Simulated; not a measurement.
# Si4Re2, PBE0: a self-consistent calculation at fixed positions

Program: an electronic-structure code (development build), plane waves with its own PAW datasets. The cell is strained, with displaced atoms. It was generated, and needn't be a real material.

## Input

Lengths are in Å, energies in eV and positions fractional. Keys for the starting density, mixing and convergence are left out.

```yaml
crystal:
  lattice:
    - [1.587505, 1.610153, 3.851871]
    - [6.144732, -0.048286, 0.10342]
    - [1.460594, 1.625947, -3.806629]
  atoms:
    - { symbol: Si, position: [0.319385, 0.986183, 0.667184], spin: 0.0 }
    - { symbol: Si, position: [0.264387, 0.539027, 0.630804], spin: 0.0 }
    - { symbol: Si, position: [0.682984, 0.990636, 0.395522], spin: 0.0 }
    - { symbol: Si, position: [0.659653, 0.515777, 0.425532], spin: 0.0 }
    - { symbol: Re, position: [0.064867, 0.961553, 0.080746], spin: 2.0 }
    - { symbol: Re, position: [0.067541, 0.452395, 0.075481], spin: 2.0 }
kpoints:
  mp_grid: { grid: [6, 4, 6], shift: [0, 0, 0] }
magnetization:
  spin_polarized: true
scf:
  occupations: { method: fermi_dirac, width: 0.1232 }
hamiltonian:
  pseudopotentials: { kind: paw }
  xc: pbe0
basis:
  ecutwfc: 420
```

## Result

- Free energy: -24277.8765 eV per cell, -4046.3127 eV per atom (its zero depends on the PAW datasets)
- Energy extrapolated to zero smearing: -24277.8530 eV per cell
- Valence electrons: 46
- k-points at the start of the run: 76
- Spin: collinear
- Total spin moment of the cell: about 0.8 μB

Electrons near each atom are the smooth valence density's integral over a sphere (radii in Å: Si 1.40, Re 1.40). The spheres may overlap, only waves up to 11 Å⁻¹ are summed, and the values aren't ionic charges. The spin moments are the program's own, from other spheres that don't overlap.

| Atom | Electrons | Spin moment, μB |
|---|---|---|
| Si 1 | 4.02 | 0.01 |
| Si 2 | 4.13 | 0.01 |
| Si 3 | 4.17 | 0.01 |
| Si 4 | 4.40 | 0.02 |
| Re 5 | 14.37 | 0.26 |
| Re 6 | 14.24 | 0.25 |

Long-wave Fourier components of the smooth valence density, as the integral over the cell of the density times exp(-iG·r), in electrons:

| h k l | d, Å | Re | Im |
|---|---|---|---|
| 0 1 0 | 4.505 | 0.23 | 0.47 |
| 1 1 0 | 3.875 | -0.09 | -0.45 |
| 1 0 -1 | 3.828 | 18.0 | 0.73 |
| 0 1 1 | 3.803 | -0.02 | -1.59 |
| 0 0 1 | 3.003 | 11.4 | -7.37 |
| 1 0 0 | 2.995 | 13.5 | -6.98 |
| 1 1 -1 | 2.957 | -0.36 | -0.10 |
| 1 2 0 | 2.884 | 14.2 | 2.05 |
| 1 -1 -1 | 2.879 | -0.02 | 1.13 |
| 0 2 1 | 2.818 | 13.2 | 1.59 |
| 0 2 0 | 2.252 | 10.6 | 5.66 |
| 2 1 -1 | 2.233 | 0.08 | -0.09 |
| 1 2 1 | 2.219 | 10.9 | -4.05 |
| 1 -1 -2 | 2.192 | -0.03 | 0.64 |

This state isn't known to be the ground state.
